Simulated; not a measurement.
# K4H4O4, LDA: a self-consistent calculation at fixed positions

Program: an electronic-structure code (development build), plane waves with its own PAW datasets. The cell matches entry 1538672 of the Crystallography Open Database, at 1.045 times its volume per atom.

## Input

Lengths are in Å, energies in eV and positions fractional. Keys for the starting density, mixing and convergence are left out.

```yaml
crystal:
  lattice:
    - [5.99023083, 0.0, 0.0]
    - [0.0, 4.0002524, 0.0]
    - [-2.72632118, 0.0, 7.34655182]
  atoms:
    - { symbol: K, position: [0.764, 0.257, 0.059] }
    - { symbol: K, position: [0.736, 0.757, 0.441] }
    - { symbol: K, position: [0.236, 0.743, 0.941] }
    - { symbol: K, position: [0.264, 0.243, 0.559] }
    - { symbol: H, position: [0.306, 0.139, 0.237] }
    - { symbol: H, position: [0.194, 0.639, 0.263] }
    - { symbol: H, position: [0.694, 0.861, 0.763] }
    - { symbol: H, position: [0.806, 0.361, 0.737] }
    - { symbol: O, position: [0.445, 0.264, 0.211] }
    - { symbol: O, position: [0.055, 0.764, 0.289] }
    - { symbol: O, position: [0.555, 0.736, 0.789] }
    - { symbol: O, position: [0.945, 0.236, 0.711] }
kpoints:
  mp_grid: { grid: [3, 5, 3], shift: [0.5, 0.5, 0.5] }
magnetization:
  spin_polarized: false
scf:
  occupations: { method: fermi_dirac, width: 0.0119 }
  lower_state_search: "off"
hamiltonian:
  pseudopotentials: { kind: paw }
  xc: lda
basis:
  ecutwfc: 420
```

## Result

- Free energy: -8274.3947 eV per cell, -689.5329 eV per atom (its zero depends on the PAW datasets)
- Energy extrapolated to zero smearing: -8274.3947 eV per cell
- Valence electrons: 64
- k-points at the start of the run: 15
- Spin: not polarised

Electrons near each atom are the smooth valence density's integral over a sphere (radii in Å: K 1.40, H 0.66, O 0.95). The spheres may overlap, only waves up to 11 Å⁻¹ are summed, and the values aren't ionic charges.

| Atom | Electrons |
|---|---|
| K 1 | 7.86 |
| K 2 | 7.86 |
| K 3 | 7.86 |
| K 4 | 7.86 |
| H 5 | 0.87 |
| H 6 | 0.87 |
| H 7 | 0.87 |
| H 8 | 0.87 |
| O 9 | 5.67 |
| O 10 | 5.67 |
| O 11 | 5.67 |
| O 12 | 5.67 |

Long-wave Fourier components of the smooth valence density, as its integral over the cell times exp(-iG·r), in electrons:

| h k l | d, Å | Re | Im |
|---|---|---|---|
| 1 0 -1 | 5.474 | -3.00 | 0.00 |
| 1 0 1 | 3.861 | -3.24 | 0.00 |
| 0 0 2 | 3.673 | -2.92 | 0.00 |
| 0 1 1 | 3.513 | -1.21 | 0.00 |
| 0 1 -1 | 3.513 | -1.21 | 0.00 |
| 1 1 0 | 3.258 | 0.97 | 0.00 |
| 1 -1 0 | 3.258 | 0.97 | 0.00 |
| 1 1 -1 | 3.230 | 0.93 | 0.00 |
| 1 -1 -1 | 3.230 | -0.93 | 0.00 |
| 2 0 0 | 2.808 | -6.70 | 0.00 |
| 1 1 1 | 2.778 | 31.4 | 0.00 |
| 1 -1 1 | 2.778 | -31.4 | 0.00 |
| 2 0 -2 | 2.737 | -31.5 | 0.00 |
| 1 1 -2 | 2.726 | -0.41 | 0.00 |

This state isn't known to be the ground state.
